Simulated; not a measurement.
# Li2O7P2Ni2, revPBE: a self-consistent calculation at fixed positions

Program: an electronic-structure code (development build), plane waves with its own PAW datasets. The cell is a crystal's, with a point defect. It was generated, and needn't be a real material.

## Input

Lengths are in Å, energies in eV and positions fractional. Keys for the starting density, mixing and convergence are left out.

```yaml
crystal:
  lattice:
    - [2.624968, 3.969274, -0.004773]
    - [2.621619, -3.967067, 0.019222]
    - [-0.016515, 0.018081, -5.960742]
  atoms:
    - { symbol: Li, position: [0.667998, 0.312396, 0.741512] }
    - { symbol: Li, position: [0.325266, 0.671953, 0.256979] }
    - { symbol: O, position: [0.254697, 0.768711, 0.943891] }
    - { symbol: O, position: [0.759765, 0.239939, 0.456674] }
    - { symbol: O, position: [0.761368, 0.249836, 0.041118] }
    - { symbol: O, position: [0.234867, 0.749754, 0.551114] }
    - { symbol: P, position: [0.353253, 0.650568, 0.753026] }
    - { symbol: P, position: [0.644387, 0.353367, 0.255414] }
    - { symbol: O, position: [0.691102, 0.753606, 0.7463] }
    - { symbol: O, position: [0.765903, 0.688963, 0.248913] }
    - { symbol: O, position: [0.23304, 0.310774, 0.750771] }
    - { symbol: Ni, position: [0.002483, 0.988177, 0.998566] }
    - { symbol: Ni, position: [0.022005, 0.020342, 0.509794] }
kpoints:
  mp_grid: { grid: [4, 4, 3], shift: [0.0, 0.0, 0.0] }
magnetization:
  spin_polarized: false
scf:
  occupations: { method: fermi_dirac }
  lower_state_search: "off"
hamiltonian:
  pseudopotentials: { kind: paw }
  xc: revpbe
basis:
  ecutwfc: 420
```

## Result

- Free energy: -17594.9624 eV per cell, -1353.4586 eV per atom (its zero depends on the PAW datasets)
- Energy extrapolated to zero smearing: -17594.8412 eV per cell
- Valence electrons: 94
- k-points at the start of the run: 26
- Spin: not polarised

Electrons near each atom are the smooth valence density's integral over a sphere (radii in Å: Li 1.40, O 0.95, P 1.39, Ni 1.38). The spheres may overlap, only waves up to 11 Å⁻¹ are summed, and the values aren't ionic charges.

| Atom | Electrons |
|---|---|
| Li 1 | 3.83 |
| Li 2 | 3.37 |
| O 3 | 6.10 |
| O 4 | 5.97 |
| O 5 | 5.91 |
| O 6 | 6.03 |
| P 7 | 11.42 |
| P 8 | 8.92 |
| O 9 | 6.01 |
| O 10 | 5.97 |
| O 11 | 6.01 |
| Ni 12 | 17.75 |
| Ni 13 | 17.81 |

Long-wave Fourier components of the smooth valence density, as its integral over the cell times exp(-iG·r), in electrons:

| h k l | d, Å | Re | Im |
|---|---|---|---|
| 0 0 1 | 5.961 | -0.38 | 7.50 |
| 1 0 0 | 4.378 | 25.3 | 2.41 |
| 0 1 0 | 4.375 | 22.6 | 4.27 |
| 1 -1 0 | 3.968 | 19.5 | 0.49 |
| 0 1 -1 | 3.540 | 1.93 | 1.40 |
| 1 0 -1 | 3.531 | -11.0 | 2.43 |
| 1 0 1 | 3.526 | 10.6 | 0.84 |
| 0 1 1 | 3.514 | -1.00 | 4.21 |
| 1 -1 1 | 3.312 | -6.23 | 3.18 |
| 1 -1 -1 | 3.294 | 6.26 | -5.69 |
| 0 0 2 | 2.980 | 21.4 | -1.15 |
| 1 1 0 | 2.623 | 35.0 | -4.28 |
| 0 1 -2 | 2.472 | 30.5 | -4.08 |
| 1 0 -2 | 2.465 | 27.8 | -3.20 |

This state isn't known to be the ground state.
